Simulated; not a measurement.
# Ni2O2, ωPBEh: a self-consistent calculation at fixed positions

Program: an electronic-structure code (development build), plane waves with its own PAW datasets. The cell is strained, with displaced atoms. It was generated, and needn't be a real material.

## Input

Lengths are in Å, energies in eV and positions fractional. Keys for the starting density, mixing and convergence are left out.

```yaml
crystal:
  lattice:
    - [-2.043039, 4.170355, 2.256434]
    - [2.097418, 0.080764, 2.149285]
    - [2.127629, 2.102197, 0.050552]
  atoms:
    - { symbol: Ni, position: [0.996565, 0.043665, 0.97885], spin: 2.0 }
    - { symbol: Ni, position: [0.510922, 0.45307, 0.024949], spin: -2.0 }
    - { symbol: O, position: [0.234752, 0.793525, 0.461323] }
    - { symbol: O, position: [0.756461, 0.251373, 0.52682] }
kpoints:
  mp_grid: { grid: [4, 7, 7], shift: [0, 0, 0] }
magnetization:
  spin_polarized: true
scf:
  occupations: { method: fermi_dirac }
hamiltonian:
  pseudopotentials: { kind: paw }
  xc: wpbeh
basis:
  ecutwfc: 420
```

## Result

- Free energy: -12811.7910 eV per cell, -3202.9477 eV per atom (its zero depends on the PAW datasets)
- Energy extrapolated to zero smearing: -12811.7910 eV per cell
- Valence electrons: 48
- k-points at the start of the run: 99
- Spin: collinear
- Total spin moment of the cell: about 0.0 μB

Electrons near each atom are the smooth valence density's integral over a sphere (radii in Å: Ni 1.38, O 0.95). The spheres may overlap, only waves up to 11 Å⁻¹ are summed, and the values aren't ionic charges. The spin moments are the program's own, from other spheres that don't overlap.

| Atom | Electrons | Spin moment, μB |
|---|---|---|
| Ni 1 | 17.74 | 1.64 |
| Ni 2 | 17.48 | -1.65 |
| O 3 | 5.74 | 0.01 |
| O 4 | 5.78 | -0.01 |

Long-wave Fourier components of the smooth valence density, as its integral over the cell times exp(-iG·r), in electrons:

| h k l | d, Å | Re | Im |
|---|---|---|---|
| 1 0 0 | 4.900 | 0.79 | 1.43 |
| 0 1 1 | 2.562 | 0.60 | -3.52 |
| 0 1 0 | 2.534 | 1.13 | -7.09 |
| 1 0 1 | 2.495 | -1.94 | 4.48 |
| 1 1 1 | 2.494 | 16.6 | -0.02 |
| 2 0 0 | 2.450 | 16.5 | -1.57 |
| 0 0 1 | 2.416 | 16.3 | -0.56 |
| 1 -1 0 | 2.369 | 15.2 | -1.99 |
| 1 1 0 | 2.149 | 28.1 | -1.04 |
| 1 -1 -1 | 2.098 | 27.8 | 0.37 |
| 2 0 1 | 2.071 | 26.9 | -0.70 |
| 2 1 1 | 1.990 | -1.31 | -0.99 |
| 1 0 -1 | 1.941 | 0.79 | -2.07 |
| 2 -1 0 | 1.877 | -1.02 | 7.02 |

This state isn't known to be the ground state.
